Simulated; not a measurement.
# Se4HgIn2, PBE: a self-consistent calculation at fixed positions

Program: an electronic-structure code (development build), plane waves with its own PAW datasets. The cell is strained, with displaced atoms. It was generated, and needn't be a real material.

## Input

Lengths are in Å, energies in eV and positions fractional. Keys for the starting density, mixing and convergence are left out.

```yaml
crystal:
  lattice:
    - [0.004561, 6.153003, 0.178451]
    - [5.792948, 0.004561, 0.032795]
    - [2.865186, 2.896121, -5.78755]
  atoms:
    - { symbol: Se, position: [0.353658, 0.411068, 0.728742] }
    - { symbol: Se, position: [0.589554, 0.082089, 0.275912] }
    - { symbol: Se, position: [0.899833, 0.876899, 0.726558] }
    - { symbol: Se, position: [0.137611, 0.636482, 0.275906] }
    - { symbol: Hg, position: [0.995251, 0.003604, 0.995268] }
    - { symbol: In, position: [0.763263, 0.266066, 0.491935] }
    - { symbol: In, position: [0.501196, 0.485759, 0.002704] }
kpoints:
  mp_grid: { grid: [3, 4, 3], shift: [0.5, 0.0, 0.5] }
magnetization:
  spin_polarized: false
scf:
  occupations: { method: fermi_dirac }
  lower_state_search: "off"
hamiltonian:
  pseudopotentials: { kind: paw }
  xc: pbe
basis:
  ecutwfc: 420
```

## Result

- Free energy: -46888.4427 eV per cell, -6698.3490 eV per atom (its zero depends on the PAW datasets)
- Energy extrapolated to zero smearing: -46888.4425 eV per cell
- Valence electrons: 110
- k-points at the start of the run: 19
- Spin: not polarised

Electrons near each atom are the smooth valence density's integral over a sphere (radii in Å: Se 1.40, Hg 1.40, In 1.40). The spheres may overlap, only waves up to 11 Å⁻¹ are summed, and the values aren't ionic charges.

| Atom | Electrons |
|---|---|
| Se 1 | 14.95 |
| Se 2 | 14.97 |
| Se 3 | 15.01 |
| Se 4 | 14.95 |
| Hg 5 | 18.62 |
| In 6 | 11.42 |
| In 7 | 11.41 |

Long-wave Fourier components of the smooth valence density, as the integral over the cell of the density times exp(-iG·r), in electrons:

| h k l | d, Å | Re | Im |
|---|---|---|---|
| 0 0 1 | 5.885 | 8.76 | -0.10 |
| 1 0 0 | 5.586 | 7.42 | 5.06 |
| 1 0 1 | 5.318 | 5.70 | -2.96 |
| 0 1 0 | 5.221 | 6.53 | -5.68 |
| 0 1 1 | 5.174 | 7.83 | 3.91 |
| 1 1 1 | 4.217 | 14.1 | 2.38 |
| 1 -1 0 | 4.213 | 14.4 | 3.13 |
| 1 1 0 | 3.511 | 30.1 | 45.3 |
| 1 -1 -1 | 3.480 | 33.3 | -47.2 |
| 1 0 -1 | 3.401 | 4.46 | -12.1 |
| 1 -1 1 | 3.373 | 28.9 | 45.7 |
| 1 1 2 | 3.350 | 30.0 | -44.2 |
| 0 1 -1 | 3.266 | 5.20 | 9.37 |
| 0 1 2 | 3.232 | 4.23 | -11.5 |

This state isn't known to be the ground state.
